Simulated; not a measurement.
# Nb6Tl2, r2SCAN: a self-consistent calculation at fixed positions

Program: an electronic-structure code (development build), plane waves with its own PAW datasets. The cell is strained, with displaced atoms. It was generated, and needn't be a real material.

## Input

Lengths are in Å, energies in eV and positions fractional. Keys for the starting density, mixing and convergence are left out.

```yaml
crystal:
  lattice:
    - [5.285783, 0.000509, -0.031518]
    - [0.000509, 5.279658, -0.010389]
    - [-0.031518, -0.010389, 5.294567]
  atoms:
    - { symbol: Nb, position: [0.27297, 0.99051, 0.499002] }
    - { symbol: Nb, position: [0.509642, 0.716598, 0.028488] }
    - { symbol: Nb, position: [0.740988, 0.954114, 0.511671] }
    - { symbol: Nb, position: [0.511288, 0.238743, 0.973975] }
    - { symbol: Nb, position: [0.014875, 0.509202, 0.763667] }
    - { symbol: Nb, position: [0.037535, 0.535021, 0.240361] }
    - { symbol: Tl, position: [0.062056, 0.95567, 0.035361] }
    - { symbol: Tl, position: [0.512976, 0.501557, 0.505955] }
kpoints:
  mp_grid: { grid: [4, 4, 4], shift: [0.0, 0.5, 0.0] }
magnetization:
  spin_polarized: false
scf:
  occupations: { method: gaussian, width: 0.0146 }
  lower_state_search: "off"
hamiltonian:
  pseudopotentials: { kind: paw }
  xc: r2scan
basis:
  ecutwfc: 500
```

## Result

- Free energy: -50295.4062 eV per cell, -6286.9258 eV per atom (its zero depends on the PAW datasets)
- Energy extrapolated to zero smearing: -50295.4056 eV per cell
- Valence electrons: 104
- k-points at the start of the run: 32
- Spin: not polarised

Electrons near each atom are the smooth valence density's integral over a sphere (radii in Å: Nb 1.40, Tl 1.40). The spheres may overlap, only waves up to 11 Å⁻¹ are summed, and the values aren't ionic charges.

| Atom | Electrons |
|---|---|
| Nb 1 | 11.53 |
| Nb 2 | 11.58 |
| Nb 3 | 11.48 |
| Nb 4 | 11.41 |
| Nb 5 | 11.45 |
| Nb 6 | 11.61 |
| Tl 7 | 11.87 |
| Tl 8 | 11.80 |

Long-wave Fourier components of the smooth valence density, as its integral over the cell times exp(-iG·r), in electrons:

| h k l | d, Å | Re | Im |
|---|---|---|---|
| 0 0 1 | 5.294 | 1.01 | -1.39 |
| 1 0 0 | 5.285 | -3.13 | -5.06 |
| 0 1 0 | 5.280 | -2.03 | 9.24 |
| 1 0 -1 | 3.763 | 5.15 | -1.24 |
| 0 1 -1 | 3.746 | -7.00 | 0.61 |
| 1 1 0 | 3.736 | -1.29 | 2.87 |
| 1 -1 0 | 3.735 | -0.39 | -5.73 |
| 0 1 1 | 3.731 | 2.18 | -2.04 |
| 1 0 1 | 3.718 | -0.08 | -4.76 |
| 1 1 -1 | 3.068 | 3.86 | 2.91 |
| 1 -1 -1 | 3.060 | -2.68 | -2.53 |
| 1 -1 1 | 3.044 | -1.24 | -5.11 |
| 1 1 1 | 3.036 | 1.78 | -1.63 |
| 0 0 2 | 2.647 | 22.4 | -3.66 |

This state isn't known to be the ground state.
